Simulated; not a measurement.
# NH, r2SCAN: a self-consistent calculation at fixed positions

Program: an electronic-structure code (development build), plane waves with its own PAW datasets. The system is an isolated atom, molecule or cluster in a periodic box.

## Input

Lengths are in Å, energies in eV and positions fractional. Keys for the starting density, mixing and convergence are left out.

```yaml
crystal:
  lattice:
    - [8.671782, 0.0, 0.0]
    - [0.0, 9.235307, 0.0]
    - [0.0, 0.0, 8.834143]
  atoms:
    - { symbol: "N", position: [0.494209275, 0.540327292, 0.470562679], spin: 2.0 }
    - { symbol: H, position: [0.505790725, 0.459672708, 0.529437321] }
kpoints:
  mp_grid: { grid: [1, 1, 1], shift: [0.0, 0.0, 0.0] }
magnetization:
  spin_polarized: true
scf:
  occupations: { method: fermi_dirac, width: 0.0921 }
hamiltonian:
  pseudopotentials: { kind: paw }
  xc: r2scan
basis:
  ecutwfc: 500
```

## Result

- Free energy: -396.9198 eV per cell, -198.4599 eV per atom (its zero depends on the PAW datasets)
- Energy extrapolated to zero smearing: -396.9198 eV per cell
- Valence electrons: 6
- k-points at the start of the run: 1
- Spin: collinear
- Total spin moment of the cell: about 2.0 μB

Electrons near each atom are the smooth valence density's integral over a sphere (radii in Å: N 1.02, H 0.66). The spheres may overlap, only waves up to 11 Å⁻¹ are summed, and the values aren't ionic charges. The spin moments are the program's own, from other spheres that don't overlap.

| Atom | Electrons | Spin moment, μB |
|---|---|---|
| N 1 | 4.63 | 0.38 |
| H 2 | 1.20 | -0.01 |

Long-wave Fourier components of the smooth valence density, as its integral over the cell times exp(-iG·r), in electrons:

| h k l | d, Å | Re | Im |
|---|---|---|---|
| 0 1 0 | 9.235 | -5.50 | 1.12 |
| 0 0 1 | 8.834 | -5.58 | -0.82 |
| 1 0 0 | 8.672 | -5.67 | -0.16 |
| 0 1 1 | 6.384 | 5.41 | -0.29 |
| 0 1 -1 | 6.384 | 4.84 | -1.77 |
| 1 1 0 | 6.322 | 5.27 | -0.90 |
| 1 -1 0 | 6.322 | 5.16 | 1.20 |
| 1 0 1 | 6.189 | 5.24 | 0.92 |
| 1 0 -1 | 6.189 | 5.32 | -0.62 |
| 1 1 1 | 5.141 | -5.14 | 0.13 |
| 1 1 -1 | 5.141 | -4.68 | 1.54 |
| 1 -1 1 | 5.141 | -4.50 | -1.79 |
| 1 -1 -1 | 5.141 | -5.11 | -0.41 |
| 0 2 0 | 4.618 | 4.26 | -1.82 |

This state isn't known to be the ground state.
